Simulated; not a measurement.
# Hf3Ni3Sn3, a composed functional: a self-consistent calculation at fixed positions

Program: an electronic-structure code (development build), plane waves with its own PAW datasets. The cell is a known structure type with other elements put in, at an estimated volume. It was generated, and needn't be a real material.

## Input

Lengths are in Å, energies in eV and positions fractional. Keys for the starting density, mixing and convergence are left out.

```yaml
crystal:
  lattice:
    - [7.291457, 0.0, 0.0]
    - [-3.645729, 6.314588, 0.0]
    - [0.0, 0.0, 3.650329]
  atoms:
    - { symbol: Hf, position: [0.6, 0.0, 0.5] }
    - { symbol: Hf, position: [0.4, 0.4, 0.5] }
    - { symbol: Hf, position: [0.0, 0.6, 0.5] }
    - { symbol: Ni, position: [0.0, 0.0, 0.5] }
    - { symbol: Sn, position: [0.268, 0.0, 0.0] }
    - { symbol: Sn, position: [0.732, 0.732, 0.0] }
    - { symbol: Sn, position: [0.0, 0.268, 0.0] }
    - { symbol: Ni, position: [0.3333, 0.6667, 0.0] }
    - { symbol: Ni, position: [0.6667, 0.3333, 0.0] }
kpoints:
  mp_grid: { grid: [3, 3, 5], shift: [0.0, 0.0, 0.5] }
magnetization:
  spin_polarized: false
scf:
  occupations: { method: fermi_dirac, width: 0.0846 }
  lower_state_search: "off"
hamiltonian:
  pseudopotentials: { kind: paw }
  xc: { exchange: { slater: 0.71, b88: 0.29 }, correlation: lyp }
basis:
  ecutwfc: 420
```

## Result

- Free energy: -81434.5829 eV per cell, -9048.2870 eV per atom (its zero depends on the PAW datasets)
- Energy extrapolated to zero smearing: -81434.4853 eV per cell
- Valence electrons: 174
- k-points at the start of the run: 12
- Spin: not polarised

Electrons near each atom are the smooth valence density's integral over a sphere (radii in Å: Hf 1.40, Ni 1.38, Sn 1.40). The spheres may overlap, only waves up to 11 Å⁻¹ are summed, and the values aren't ionic charges.

| Atom | Electrons |
|---|---|
| Hf 1 | 23.81 |
| Hf 2 | 23.81 |
| Hf 3 | 23.81 |
| Ni 4 | 17.76 |
| Sn 5 | 12.47 |
| Sn 6 | 12.48 |
| Sn 7 | 12.47 |
| Ni 8 | 17.68 |
| Ni 9 | 17.68 |

Long-wave Fourier components of the smooth valence density, as the integral over the cell of the density times exp(-iG·r), in electrons:

| h k l | d, Å | Re | Im |
|---|---|---|---|
| 0 1 0 | 6.315 | -5.06 | 0.00 |
| 1 0 0 | 6.315 | -5.06 | 0.00 |
| 1 -1 0 | 6.315 | -5.08 | 0.00 |
| 0 0 1 | 3.650 | -15.0 | 0.00 |
| 1 1 0 | 3.646 | 7.75 | 20.3 |
| 1 -2 0 | 3.646 | 7.75 | 20.3 |
| 2 -1 0 | 3.646 | 7.75 | -20.3 |
| 0 1 1 | 3.160 | -10.2 | 0.00 |
| 0 1 -1 | 3.160 | -10.2 | 0.00 |
| 1 0 1 | 3.160 | -10.2 | 0.00 |
| 1 0 -1 | 3.160 | -10.2 | 0.00 |
| 1 -1 1 | 3.160 | -10.3 | 0.00 |
| 1 -1 -1 | 3.160 | -10.3 | 0.00 |
| 0 2 0 | 3.157 | 20.8 | 0.00 |

This state isn't known to be the ground state. Spin polarisation was switched off, and a magnetic state may lie much lower.
